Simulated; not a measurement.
# Te2BiO2, a composed functional: a self-consistent calculation at fixed positions

Program: an electronic-structure code (development build), plane waves with its own PAW datasets. The cell is a known structure type with other elements put in, at an estimated volume. It was generated, and needn't be a real material.

## Input

Lengths are in Å, energies in eV and positions fractional. Keys for the starting density, mixing and convergence are left out.

```yaml
crystal:
  lattice:
    - [0.0, 4.030648, 0.0]
    - [4.030648, 0.0, 0.0]
    - [2.015324, 2.015324, -6.862294]
  atoms:
    - { symbol: Te, position: [0.344, 0.344, 0.312] }
    - { symbol: Te, position: [0.656, 0.656, 0.688] }
    - { symbol: Bi, position: [0.0, 0.0, 0.0] }
    - { symbol: O, position: [0.25, 0.75, 0.5] }
    - { symbol: O, position: [0.75, 0.25, 0.5] }
kpoints:
  mp_grid: { grid: [3, 3, 2], shift: [0, 0, 0] }
magnetization:
  spin_polarized: false
scf:
  occupations: { method: fermi_dirac }
hamiltonian:
  pseudopotentials: { kind: paw }
  xc: { preset: r2scan0, exx: 0.283 }
basis:
  ecutwfc: 500
```

## Result

The hybrid ran on the mesh above. Its free energy and density were then corrected to a 5×5×3 mesh, by adding the change that an r2SCAN run showed between the two meshes.

- Free energy: -27526.4588 eV per cell, -5505.2918 eV per atom (its zero depends on the PAW datasets)
- Valence electrons: 59
- k-points at the start of the run: 8
- Spin: not polarised

Electrons near each atom are the smooth valence density's integral over a sphere (radii in Å: Te 1.40, Bi 1.40, O 0.95). The spheres may overlap, only waves up to 11 Å⁻¹ are summed, and the values aren't ionic charges.

| Atom | Electrons |
|---|---|
| Te 1 | 13.66 |
| Te 2 | 13.66 |
| Bi 3 | 12.67 |
| O 4 | 5.54 |
| O 5 | 5.54 |

Long-wave Fourier components of the smooth valence density, as its integral over the cell times exp(-iG·r), in electrons:

| h k l | d, Å | Re | Im |
|---|---|---|---|
| 0 0 1 | 6.862 | -9.02 | 0.00 |
| 0 1 0 | 3.867 | -2.50 | 0.00 |
| 0 1 1 | 3.867 | -2.50 | 0.00 |
| 1 0 0 | 3.867 | -2.50 | 0.00 |
| 1 0 1 | 3.867 | -2.50 | 0.00 |
| 0 0 2 | 3.431 | 3.84 | 0.00 |
| 0 1 2 | 3.024 | 26.1 | 0.00 |
| 0 1 -1 | 3.024 | 26.1 | 0.00 |
| 1 0 2 | 3.024 | 26.1 | 0.00 |
| 1 0 -1 | 3.024 | 26.1 | 0.00 |
| 1 1 1 | 2.850 | 16.4 | 0.00 |
| 1 -1 0 | 2.850 | 16.4 | 0.00 |
| 1 1 0 | 2.632 | 8.61 | 0.00 |
| 1 1 2 | 2.632 | 8.61 | 0.00 |

This state isn't known to be the ground state.
